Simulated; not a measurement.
# Sn2ZnNa5Sr, a composed functional: a self-consistent calculation at fixed positions

Program: an electronic-structure code (development build), plane waves with its own PAW datasets. The cell is a crystal's, with a point defect. It was generated, and needn't be a real material.

## Input

Lengths are in Å, energies in eV and positions fractional. Keys for the starting density, mixing and convergence are left out.

```yaml
crystal:
  lattice:
    - [-0.003009, 5.312914, 0.085626]
    - [4.921327, -2.659227, -0.082795]
    - [1.350199, -0.145019, -9.110872]
  atoms:
    - { symbol: Sn, position: [0.135832, 0.268449, 0.753261] }
    - { symbol: Sn, position: [0.884861, 0.742752, 0.243415] }
    - { symbol: Zn, position: [0.987898, 0.98562, 0.004236] }
    - { symbol: Na, position: [0.458851, 0.946485, 0.690905] }
    - { symbol: Na, position: [0.53305, 0.05445, 0.272463] }
    - { symbol: Na, position: [0.30505, 0.599505, 0.071428] }
    - { symbol: Sr, position: [0.676181, 0.425559, 0.922803] }
    - { symbol: Na, position: [0.16408, 0.310764, 0.40103] }
    - { symbol: Na, position: [0.813601, 0.668054, 0.594525] }
kpoints:
  mp_grid: { grid: [4, 4, 2], shift: [0.0, 0.5, 0.5] }
magnetization:
  spin_polarized: false
scf:
  occupations: { method: fermi_dirac }
  lower_state_search: "off"
hamiltonian:
  pseudopotentials: { kind: paw }
  xc: { exchange: { rpbe: 0.74, pbe: 0.26 }, correlation: pbesol }
basis:
  ecutwfc: 420
```

## Result

- Free energy: -26416.6741 eV per cell, -2935.1860 eV per atom (its zero depends on the PAW datasets)
- Energy extrapolated to zero smearing: -26416.6247 eV per cell
- Valence electrons: 95
- k-points at the start of the run: 16
- Spin: not polarised

Electrons near each atom are the smooth valence density's integral over a sphere (radii in Å: Sn 1.40, Zn 1.40, Na 1.40, Sr 1.40). The spheres may overlap, only waves up to 11 Å⁻¹ are summed, and the values aren't ionic charges.

| Atom | Electrons |
|---|---|
| Sn 1 | 12.39 |
| Sn 2 | 12.40 |
| Zn 3 | 11.49 |
| Na 4 | 8.29 |
| Na 5 | 8.32 |
| Na 6 | 8.35 |
| Sr 7 | 8.12 |
| Na 8 | 8.24 |
| Na 9 | 8.28 |

Long-wave Fourier components of the smooth valence density, as its integral over the cell times exp(-iG·r), in electrons:

| h k l | d, Å | Re | Im |
|---|---|---|---|
| 0 0 1 | 9.096 | 9.55 | -0.52 |
| 0 1 0 | 4.861 | 3.80 | 1.89 |
| 1 0 0 | 4.668 | 12.0 | -1.24 |
| 1 -1 0 | 4.654 | 16.4 | -0.41 |
| 0 1 1 | 4.593 | 13.5 | 0.20 |
| 0 0 2 | 4.548 | -10.8 | -4.27 |
| 1 -1 -1 | 4.326 | 9.43 | -0.94 |
| 1 0 1 | 4.233 | 8.47 | -2.05 |
| 1 0 -1 | 4.077 | -1.19 | 1.01 |
| 0 1 -1 | 4.035 | -10.2 | 4.04 |
| 1 -1 1 | 3.981 | 0.22 | 2.01 |
| 0 1 2 | 3.611 | 11.5 | 0.80 |
| 1 -1 -2 | 3.432 | 11.8 | -2.01 |
| 1 0 2 | 3.335 | 9.09 | 3.13 |

This state isn't known to be the ground state.
